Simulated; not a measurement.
# ReF5Rb2, PBE: a self-consistent calculation at fixed positions

Program: an electronic-structure code (development build), plane waves with its own PAW datasets. The cell is a crystal's, with a point defect. It was generated, and needn't be a real material.

## Input

Lengths are in Å, energies in eV and positions fractional. Keys for the starting density, mixing and convergence are left out.

```yaml
crystal:
  lattice:
    - [2.990891, 5.115, -0.058504]
    - [-2.87563, 5.048454, -0.015272]
    - [-0.034035, -0.033533, 4.627065]
  atoms:
    - { symbol: Re, position: [0.994118, 0.008894, 0.036373] }
    - { symbol: F, position: [0.312007, 0.878936, 0.2091] }
    - { symbol: F, position: [0.838766, 0.309362, 0.237177] }
    - { symbol: F, position: [0.84561, 0.840181, 0.231993] }
    - { symbol: F, position: [0.170145, 0.137839, 0.769652] }
    - { symbol: F, position: [0.153838, 0.675133, 0.773836] }
    - { symbol: Rb, position: [0.322115, 0.335269, 0.273028] }
    - { symbol: Rb, position: [0.666609, 0.662682, 0.716976] }
kpoints:
  mp_grid: { grid: [4, 4, 4], shift: [0.0, 0.5, 0.5] }
magnetization:
  spin_polarized: false
scf:
  occupations: { method: fermi_dirac }
  lower_state_search: "off"
hamiltonian:
  pseudopotentials: { kind: paw }
  xc: pbe
basis:
  ecutwfc: 420
```

## Result

- Free energy: -21445.4131 eV per cell, -2680.6766 eV per atom (its zero depends on the PAW datasets)
- Energy extrapolated to zero smearing: -21445.2648 eV per cell
- Valence electrons: 68
- k-points at the start of the run: 32
- Spin: not polarised

Electrons near each atom are the smooth valence density's integral over a sphere (radii in Å: Re 1.40, F 0.96, Rb 1.40). The spheres may overlap, only waves up to 11 Å⁻¹ are summed, and the values aren't ionic charges.

| Atom | Electrons |
|---|---|
| Re 1 | 14.74 |
| F 2 | 6.82 |
| F 3 | 6.84 |
| F 4 | 6.78 |
| F 5 | 6.73 |
| F 6 | 6.71 |
| Rb 7 | 7.48 |
| Rb 8 | 7.48 |

Long-wave Fourier components of the smooth valence density, as its integral over the cell times exp(-iG·r), in electrons:

| h k l | d, Å | Re | Im |
|---|---|---|---|
| 1 0 0 | 5.130 | 17.1 | -6.06 |
| 1 1 0 | 5.080 | 9.48 | -6.16 |
| 0 1 0 | 5.031 | 12.0 | 4.07 |
| 0 0 1 | 4.626 | 13.2 | -8.54 |
| 1 0 -1 | 3.470 | 4.91 | -1.32 |
| 1 1 -1 | 3.445 | 6.56 | 3.23 |
| 0 1 1 | 3.414 | 5.47 | -5.38 |
| 1 0 1 | 3.402 | 16.4 | -2.04 |
| 1 1 1 | 3.397 | 14.3 | -5.12 |
| 0 1 -1 | 3.396 | 16.5 | 6.60 |
| 2 1 0 | 2.962 | 11.1 | 2.36 |
| 1 -1 0 | 2.933 | 11.1 | -2.17 |
| 1 2 0 | 2.905 | -0.28 | -4.77 |
| 2 0 0 | 2.565 | -8.82 | 4.16 |

This state isn't known to be the ground state.
